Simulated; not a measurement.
# CsF6Nb, PBE: a self-consistent calculation at fixed positions

Program: an electronic-structure code (development build), plane waves with its own PAW datasets. The cell is strained, with displaced atoms. It was generated, and needn't be a real material.

## Input

Lengths are in Å, energies in eV and positions fractional. Keys for the starting density, mixing and convergence are left out.

```yaml
crystal:
  lattice:
    - [3.917236, 2.198477, 2.624454]
    - [-3.878867, 2.144939, 2.613672]
    - [-0.027181, -4.429896, 2.691241]
  atoms:
    - { symbol: Cs, position: [0.010985, 0.009189, 0.014846] }
    - { symbol: F, position: [0.197431, 0.570271, 0.322039] }
    - { symbol: F, position: [0.310602, 0.224035, 0.563654] }
    - { symbol: F, position: [0.578126, 0.305838, 0.199426] }
    - { symbol: F, position: [0.780043, 0.41205, 0.664083] }
    - { symbol: F, position: [0.704984, 0.803014, 0.42042] }
    - { symbol: F, position: [0.428905, 0.672864, 0.785641] }
    - { symbol: Nb, position: [0.519529, 0.504614, 0.479617] }
kpoints:
  mp_grid: { grid: [4, 4, 4], shift: [0.0, 0.5, 0.5] }
magnetization:
  spin_polarized: false
scf:
  occupations: { method: gaussian, width: 0.1074 }
  lower_state_search: "off"
hamiltonian:
  pseudopotentials: { kind: paw }
  xc: pbe
basis:
  ecutwfc: 420
```

## Result

- Free energy: -15080.2092 eV per cell, -1885.0262 eV per atom (its zero depends on the PAW datasets)
- Energy extrapolated to zero smearing: -15080.2092 eV per cell
- Valence electrons: 64
- k-points at the start of the run: 32
- Spin: not polarised

Electrons near each atom are the smooth valence density's integral over a sphere (radii in Å: Cs 1.40, F 0.96, Nb 1.40). The spheres may overlap, only waves up to 11 Å⁻¹ are summed, and the values aren't ionic charges.

| Atom | Electrons |
|---|---|
| Cs 1 | 6.70 |
| F 2 | 6.78 |
| F 3 | 6.82 |
| F 4 | 6.82 |
| F 5 | 6.87 |
| F 6 | 6.83 |
| F 7 | 6.77 |
| Nb 8 | 13.93 |

Long-wave Fourier components of the smooth valence density, as its integral over the cell times exp(-iG·r), in electrons:

| h k l | d, Å | Re | Im |
|---|---|---|---|
| 0 0 1 | 5.128 | -18.1 | -2.45 |
| 1 0 0 | 5.120 | -16.2 | 1.35 |
| 0 1 0 | 5.071 | -17.3 | -1.29 |
| 1 -1 0 | 3.898 | 14.0 | -0.47 |
| 1 0 -1 | 3.855 | 11.6 | -0.86 |
| 0 1 -1 | 3.809 | 14.1 | 0.13 |
| 0 1 1 | 3.432 | 11.8 | -0.21 |
| 1 0 1 | 3.428 | 10.5 | -1.83 |
| 1 1 0 | 3.366 | 11.2 | 0.74 |
| 1 -1 -1 | 3.116 | -7.52 | 0.59 |
| 1 -1 1 | 3.090 | -9.48 | 0.09 |
| 1 1 -1 | 3.023 | -8.29 | -1.03 |
| 1 1 1 | 2.643 | 20.9 | 0.95 |
| 0 0 2 | 2.564 | -0.39 | 0.40 |

This state isn't known to be the ground state.
